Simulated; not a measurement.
# F3InMn, a composed functional: a self-consistent calculation at fixed positions

Program: an electronic-structure code (development build), plane waves with its own PAW datasets. The cell is a known structure type with other elements put in, at an estimated volume. It was generated, and needn't be a real material.

## Input

Lengths are in Å, energies in eV and positions fractional. Keys for the starting density, mixing and convergence are left out.

```yaml
crystal:
  lattice:
    - [4.00006328, 0.0, 0.0]
    - [0.0, 4.00006328, 0.0]
    - [0.0, 0.0, 4.00006328]
  atoms:
    - { symbol: F, position: [0.5, 0.0, 0.0] }
    - { symbol: F, position: [0.0, 0.5, 0.0] }
    - { symbol: F, position: [0.0, 0.0, 0.5] }
    - { symbol: In, position: [0.5, 0.5, 0.5] }
    - { symbol: Mn, position: [0.0, 0.0, 0.0], spin: 4.5 }
kpoints:
  mp_grid: { grid: [3, 3, 3], shift: [0, 0, 0] }
magnetization:
  spin_polarized: true
scf:
  occupations: { method: fermi_dirac }
hamiltonian:
  pseudopotentials: { kind: paw }
  xc:
    exchange: pbe
    correlation: pbe
    exx: [{ coeff: 0.334, omega: 1.103 }, { coeff: 0.076 }]
basis:
  ecutwfc: 420
```

## Result

The hybrid ran on the mesh above. Its free energy and density were then corrected to a 5×5×5 mesh, by adding the change that a PBE run showed between the two meshes.

- Free energy: -11926.2821 eV per cell, -2385.2564 eV per atom (its zero depends on the PAW datasets)
- Valence electrons: 49
- k-points at the start of the run: 4
- Spin: collinear
- Total spin moment of the cell: about 5.0 μB

Electrons near each atom are the smooth valence density's integral over a sphere (radii in Å: F 0.96, In 1.40, Mn 1.40). The spheres may overlap, only waves up to 11 Å⁻¹ are summed, and the values aren't ionic charges. The spin moments are the program's own, from other spheres that don't overlap.

| Atom | Electrons | Spin moment, μB |
|---|---|---|
| F 1 | 6.80 | 0.08 |
| F 2 | 6.80 | 0.08 |
| F 3 | 6.80 | 0.08 |
| In 4 | 11.27 | 0.00 |
| Mn 5 | 14.76 | 4.13 |

Long-wave Fourier components of the smooth valence density, as its integral over the cell times exp(-iG·r), in electrons:

| h k l | d, Å | Re | Im |
|---|---|---|---|
| 0 0 1 | 4.000 | 8.74 | 0.00 |
| 0 1 0 | 4.000 | 8.74 | 0.00 |
| 1 0 0 | 4.000 | 8.74 | 0.00 |
| 0 1 1 | 2.829 | 11.9 | 0.00 |
| 0 1 -1 | 2.829 | 11.9 | 0.00 |
| 1 0 1 | 2.829 | 11.9 | 0.00 |
| 1 0 -1 | 2.829 | 11.9 | 0.00 |
| 1 1 0 | 2.829 | 11.9 | 0.00 |
| 1 -1 0 | 2.829 | 11.9 | 0.00 |
| 1 1 1 | 2.309 | -11.0 | 0.00 |
| 1 1 -1 | 2.309 | -11.0 | 0.00 |
| 1 -1 1 | 2.309 | -11.0 | 0.00 |
| 1 -1 -1 | 2.309 | -11.0 | 0.00 |
| 0 0 2 | 2.000 | 24.5 | 0.00 |

This state isn't known to be the ground state.
